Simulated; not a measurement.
# Bi2Cl4Cu2S2Se, r2SCAN: a self-consistent calculation at fixed positions

Program: an electronic-structure code (development build), plane waves with its own PAW datasets. The cell is a crystal's, with a point defect. It was generated, and needn't be a real material.

## Input

Lengths are in Å, energies in eV and positions fractional. Keys for the starting density, mixing and convergence are left out.

```yaml
crystal:
  lattice:
    - [4.173337, 0.020953, -0.022432]
    - [2.052919, -6.518537, 0.06296]
    - [0.048588, 0.099749, -9.332979]
  atoms:
    - { symbol: Bi, position: [0.275273, 0.39864, 0.758984], spin: 0.0 }
    - { symbol: Bi, position: [0.697115, 0.600762, 0.252284], spin: 0.0 }
    - { symbol: Cl, position: [0.358814, 0.297796, 0.432872], spin: 0.0 }
    - { symbol: Cl, position: [0.617995, 0.710589, 0.945649], spin: 0.0 }
    - { symbol: Cl, position: [0.643958, 0.705765, 0.569536], spin: 0.0 }
    - { symbol: Cl, position: [0.337619, 0.283196, 0.050646], spin: 0.0 }
    - { symbol: Cu, position: [0.977085, 0.014472, 0.495386], spin: 1.0 }
    - { symbol: Cu, position: [0.006015, 0.996276, 0.997516], spin: 1.0 }
    - { symbol: S, position: [0.941016, 0.128128, 0.755374], spin: 0.0 }
    - { symbol: S, position: [0.066181, 0.888643, 0.246841], spin: 0.0 }
    - { symbol: Se, position: [0.670824, 0.877112, 0.742092], spin: 0.0 }
kpoints:
  mp_grid: { grid: [5, 3, 2], shift: [0.0, 0.5, 0.5] }
magnetization:
  spin_polarized: true
scf:
  occupations: { method: gaussian, width: 0.0243 }
hamiltonian:
  pseudopotentials: { kind: paw }
  xc: r2scan
total_charge: -1
basis:
  ecutwfc: 500
```

## Result

- Free energy: -49700.5061 eV per cell, -4518.2278 eV per atom (its zero depends on the PAW datasets)
- Energy extrapolated to zero smearing: -49700.5060 eV per cell
- Valence electrons: 125
- k-points at the start of the run: 15
- Spin: collinear
- Total spin moment of the cell: about 0.2 μB

Electrons near each atom are the smooth valence density's integral over a sphere (radii in Å: Bi 1.40, Cl 1.28, Cu 1.40, S 1.32, Se 1.40). The spheres may overlap, only waves up to 11 Å⁻¹ are summed, and the values aren't ionic charges. The spin moments are the program's own, from other spheres that don't overlap.

| Atom | Electrons | Spin moment, μB |
|---|---|---|
| Bi 1 | 12.71 | 0.04 |
| Bi 2 | 12.67 | 0.00 |
| Cl 3 | 6.18 | 0.01 |
| Cl 4 | 6.30 | 0.01 |
| Cl 5 | 6.49 | 0.01 |
| Cl 6 | 6.19 | 0.01 |
| Cu 7 | 18.16 | 0.00 |
| Cu 8 | 18.21 | 0.00 |
| S 9 | 5.47 | 0.00 |
| S 10 | 5.28 | 0.00 |
| Se 11 | 15.62 | 0.01 |

Long-wave Fourier components of the smooth valence density, as its integral over the cell times exp(-iG·r), in electrons:

| h k l | d, Å | Re | Im |
|---|---|---|---|
| 0 0 1 | 9.331 | 0.63 | 15.1 |
| 0 1 0 | 6.528 | 26.6 | 8.38 |
| 0 1 -1 | 5.405 | -2.73 | -8.43 |
| 0 1 1 | 5.294 | 2.35 | 10.2 |
| 0 0 2 | 4.665 | 4.91 | 1.99 |
| 1 0 0 | 3.986 | 16.3 | 11.2 |
| 1 1 0 | 3.963 | 8.67 | 2.43 |
| 0 1 -2 | 3.836 | 27.1 | -9.02 |
| 0 1 2 | 3.757 | 32.5 | -10.3 |
| 1 0 1 | 3.688 | 0.40 | -9.41 |
| 1 1 1 | 3.652 | -13.1 | -14.8 |
| 1 0 -1 | 3.644 | 0.28 | -0.13 |
| 1 1 -1 | 3.644 | 13.3 | 11.5 |
| 0 2 0 | 3.264 | 22.1 | 9.19 |

This state isn't known to be the ground state.
